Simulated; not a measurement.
# Si4Pt4La2, a composed functional: a self-consistent calculation at fixed positions

Program: an electronic-structure code (development build), plane waves with its own PAW datasets. The cell is a slab in vacuum. It was generated, and needn't be a real material.

## Input

Lengths are in Å, energies in eV and positions fractional. Keys for the starting density, mixing and convergence are left out.

```yaml
crystal:
  lattice:
    - [4.465443, 0.0, 0.0]
    - [2.17754, -5.426733, 0.0]
    - [0.0, 0.0, 23.91561769]
  atoms:
    - { symbol: Si, position: [0.569031, 0.932285, 0.45731131] }
    - { symbol: Si, position: [0.790166, 0.618038, 0.61559889] }
    - { symbol: Si, position: [0.755206, 0.567162, 0.4215509] }
    - { symbol: Si, position: [0.967022, 0.213481, 0.58704662] }
    - { symbol: Pt, position: [0.965741, 0.187734, 0.48332187] }
    - { symbol: Pt, position: [0.201871, 0.834182, 0.64458372] }
    - { symbol: Pt, position: [0.276518, 0.382853, 0.38888847] }
    - { symbol: Pt, position: [0.508183, 0.017633, 0.56221608] }
    - { symbol: La, position: [0.00417, 0.953363, 0.35541629] }
    - { symbol: La, position: [0.277022, 0.585789, 0.52228494] }
kpoints:
  mp_grid: { grid: [4, 4, 1], shift: [0.5, 0.0, 0.0] }
magnetization:
  spin_polarized: false
scf:
  occupations: { method: fermi_dirac, width: 0.1179 }
  lower_state_search: "off"
hamiltonian:
  pseudopotentials: { kind: paw }
  xc: { exchange: r2scan, correlation: pbe }
efield:
  axis: 3
  dipole_correction: true
  amplitude: 0.107
basis:
  ecutwfc: 500
```

## Result

- Free energy: -65227.3303 eV per cell, -6522.7330 eV per atom (its zero depends on the PAW datasets)
- Energy extrapolated to zero smearing: -65227.1960 eV per cell
- Valence electrons: 110
- k-points at the start of the run: 8
- Spin: not polarised

Electrons near each atom are the smooth valence density's integral over a sphere (radii in Å: Si 1.40, Pt 1.40, La 1.40). The spheres may overlap, only waves up to 11 Å⁻¹ are summed, and the values aren't ionic charges.

| Atom | Electrons |
|---|---|
| Si 1 | 3.53 |
| Si 2 | 3.37 |
| Si 3 | 3.71 |
| Si 4 | 3.67 |
| Pt 5 | 17.05 |
| Pt 6 | 16.88 |
| Pt 7 | 16.98 |
| Pt 8 | 17.11 |
| La 9 | 8.10 |
| La 10 | 8.18 |

Long-wave Fourier components of the smooth valence density, as its integral over the cell times exp(-iG·r), in electrons:

| h k l | d, Å | Re | Im |
|---|---|---|---|
| 0 0 1 | 23.916 | -89.8 | 2.30 |
| 0 0 2 | 11.958 | 42.9 | -3.18 |
| 0 0 3 | 7.972 | 0.82 | 2.65 |
| 0 0 4 | 5.979 | -18.9 | -2.43 |
| 0 1 0 | 5.427 | 16.3 | -5.50 |
| 0 1 1 | 5.292 | -28.6 | 20.5 |
| 0 1 -1 | 5.292 | 2.77 | -2.65 |
| 0 1 2 | 4.942 | 26.7 | -34.1 |
| 0 1 -2 | 4.942 | -15.4 | 2.85 |
| 0 0 5 | 4.783 | 10.8 | 4.35 |
| 0 1 3 | 4.486 | -14.6 | 36.1 |
| 0 1 -3 | 4.486 | 13.1 | -0.08 |
| 1 0 0 | 4.144 | 7.10 | -23.9 |
| 1 1 0 | 4.115 | 5.99 | 1.00 |

This state isn't known to be the ground state.
